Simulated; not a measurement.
# Pt4Ge2La4, a composed functional: a self-consistent calculation at fixed positions

Program: an electronic-structure code (development build), plane waves with its own PAW datasets. The cell is a known structure type with other elements put in, then strained and with its atoms displaced. It was generated, and needn't be a real material.

## Input

Lengths are in Å, energies in eV and positions fractional. Keys for the starting density, mixing and convergence are left out.

```yaml
crystal:
  lattice:
    - [4.972025, 2.866888, -0.102691]
    - [5.012138, -2.935362, -0.023088]
    - [1.824997, 0.097343, -7.990512]
  atoms:
    - { symbol: Pt, position: [0.261872, 0.989959, 0.998092] }
    - { symbol: Pt, position: [0.015785, 0.737494, 0.505018] }
    - { symbol: Pt, position: [0.746602, 0.000545, 0.005573] }
    - { symbol: Pt, position: [3.1e-05, 0.245728, 0.498141] }
    - { symbol: Ge, position: [0.115904, 0.874102, 0.752297] }
    - { symbol: Ge, position: [0.86552, 0.124592, 0.245875] }
    - { symbol: La, position: [0.486842, 0.218412, 0.653458] }
    - { symbol: La, position: [0.789723, 0.518864, 0.84419] }
    - { symbol: La, position: [0.53212, 0.775983, 0.344932] }
    - { symbol: La, position: [0.2247, 0.480484, 0.152078] }
kpoints:
  mp_grid: { grid: [2, 2, 1], shift: [0, 0, 0] }
magnetization:
  spin_polarized: false
scf:
  occupations: { method: fermi_dirac }
hamiltonian:
  pseudopotentials: { kind: paw }
  xc: { preset: r2scan0, exx: 0.33 }
basis:
  ecutwfc: 500
```

## Result

The hybrid ran on the mesh above. Its free energy and density were then corrected to a 4×4×3 mesh, by adding the change that an r2SCAN run showed between the two meshes.

- Free energy: -83802.3407 eV per cell, -8380.2341 eV per atom (its zero depends on the PAW datasets)
- Valence electrons: 144
- k-points at the start of the run: 4
- Spin: not polarised

Electrons near each atom are the smooth valence density's integral over a sphere (radii in Å: Pt 1.40, Ge 1.40, La 1.40). The spheres may overlap, only waves up to 11 Å⁻¹ are summed, and the values aren't ionic charges.

| Atom | Electrons |
|---|---|
| Pt 1 | 17.14 |
| Pt 2 | 17.14 |
| Pt 3 | 17.19 |
| Pt 4 | 17.13 |
| Ge 5 | 13.08 |
| Ge 6 | 13.04 |
| La 7 | 8.15 |
| La 8 | 8.17 |
| La 9 | 8.16 |
| La 10 | 8.16 |

Long-wave Fourier components of the smooth valence density, as its integral over the cell times exp(-iG·r), in electrons:

| h k l | d, Å | Re | Im |
|---|---|---|---|
| 0 0 1 | 7.965 | 0.56 | 0.01 |
| 0 1 0 | 5.022 | 34.3 | 0.93 |
| 1 0 0 | 4.936 | 33.9 | 0.27 |
| 1 1 0 | 4.852 | 14.9 | 1.88 |
| 1 1 1 | 4.659 | -0.64 | 0.07 |
| 1 0 1 | 4.494 | -12.7 | 2.64 |
| 0 1 1 | 4.449 | 13.2 | 0.48 |
| 0 1 -1 | 4.072 | 28.4 | 1.12 |
| 0 0 2 | 3.982 | 23.2 | -1.55 |
| 1 0 -1 | 3.950 | -28.4 | -0.68 |
| 1 1 -1 | 3.768 | -0.61 | 0.09 |
| 1 1 2 | 3.510 | 1.31 | -2.12 |
| 1 0 2 | 3.342 | 2.64 | -2.54 |
| 0 1 2 | 3.280 | 2.12 | -0.24 |

This state isn't known to be the ground state.
